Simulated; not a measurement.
# SrPt3Al2, r2SCAN: a self-consistent calculation at fixed positions

Program: an electronic-structure code (development build), plane waves with its own PAW datasets. The cell is disordered. It was generated, and needn't be a real material.

## Input

Lengths are in Å, energies in eV and positions fractional. Keys for the starting density, mixing and convergence are left out.

```yaml
crystal:
  lattice:
    - [5.135165, -0.560228, 0.470751]
    - [-0.564451, 4.505757, -0.280949]
    - [-0.25891, -0.996693, 5.178573]
  atoms:
    - { symbol: Sr, position: [0.953575, 0.093201, 0.375975] }
    - { symbol: Pt, position: [0.604522, 0.544573, 0.54072] }
    - { symbol: Pt, position: [0.220547, 0.827526, 0.716637] }
    - { symbol: Pt, position: [0.264143, 0.535381, 0.07554] }
    - { symbol: Al, position: [0.780959, 0.525494, 0.97465] }
    - { symbol: Al, position: [0.474575, 0.108902, 0.134435] }
kpoints:
  mp_grid: { grid: [4, 4, 4], shift: [0.5, 0.0, 0.5] }
magnetization:
  spin_polarized: false
scf:
  occupations: { method: fermi_dirac }
  lower_state_search: "off"
hamiltonian:
  pseudopotentials: { kind: paw }
  xc: r2scan
basis:
  ecutwfc: 500
```

## Result

- Free energy: -42248.0430 eV per cell, -7041.3405 eV per atom (its zero depends on the PAW datasets)
- Energy extrapolated to zero smearing: -42248.0083 eV per cell
- Valence electrons: 70
- k-points at the start of the run: 32
- Spin: not polarised

Electrons near each atom are the smooth valence density's integral over a sphere (radii in Å: Sr 1.40, Pt 1.40, Al 1.40). The spheres may overlap, only waves up to 11 Å⁻¹ are summed, and the values aren't ionic charges.

| Atom | Electrons |
|---|---|
| Sr 1 | 8.22 |
| Pt 2 | 17.02 |
| Pt 3 | 16.98 |
| Pt 4 | 17.11 |
| Al 5 | 2.19 |
| Al 6 | 2.44 |

Long-wave Fourier components of the smooth valence density, as its integral over the cell times exp(-iG·r), in electrons:

| h k l | d, Å | Re | Im |
|---|---|---|---|
| 0 0 1 | 5.124 | -6.72 | 5.52 |
| 1 0 0 | 5.041 | -4.81 | -17.0 |
| 0 1 0 | 4.299 | -15.4 | 15.0 |
| 0 1 -1 | 3.754 | 9.26 | -5.77 |
| 1 -1 0 | 3.716 | 3.15 | 2.61 |
| 1 0 1 | 3.601 | 9.24 | -19.3 |
| 1 0 -1 | 3.586 | -1.37 | -13.6 |
| 1 -1 1 | 3.353 | 3.42 | 4.91 |
| 0 1 1 | 2.969 | -14.3 | 3.15 |
| 1 1 0 | 2.955 | 23.7 | -3.14 |
| 1 1 -1 | 2.756 | -16.6 | 10.7 |
| 1 -1 -1 | 2.751 | -24.3 | 17.3 |
| 0 0 2 | 2.562 | 5.09 | -12.0 |
| 2 0 0 | 2.521 | -11.8 | -8.36 |

This state isn't known to be the ground state.
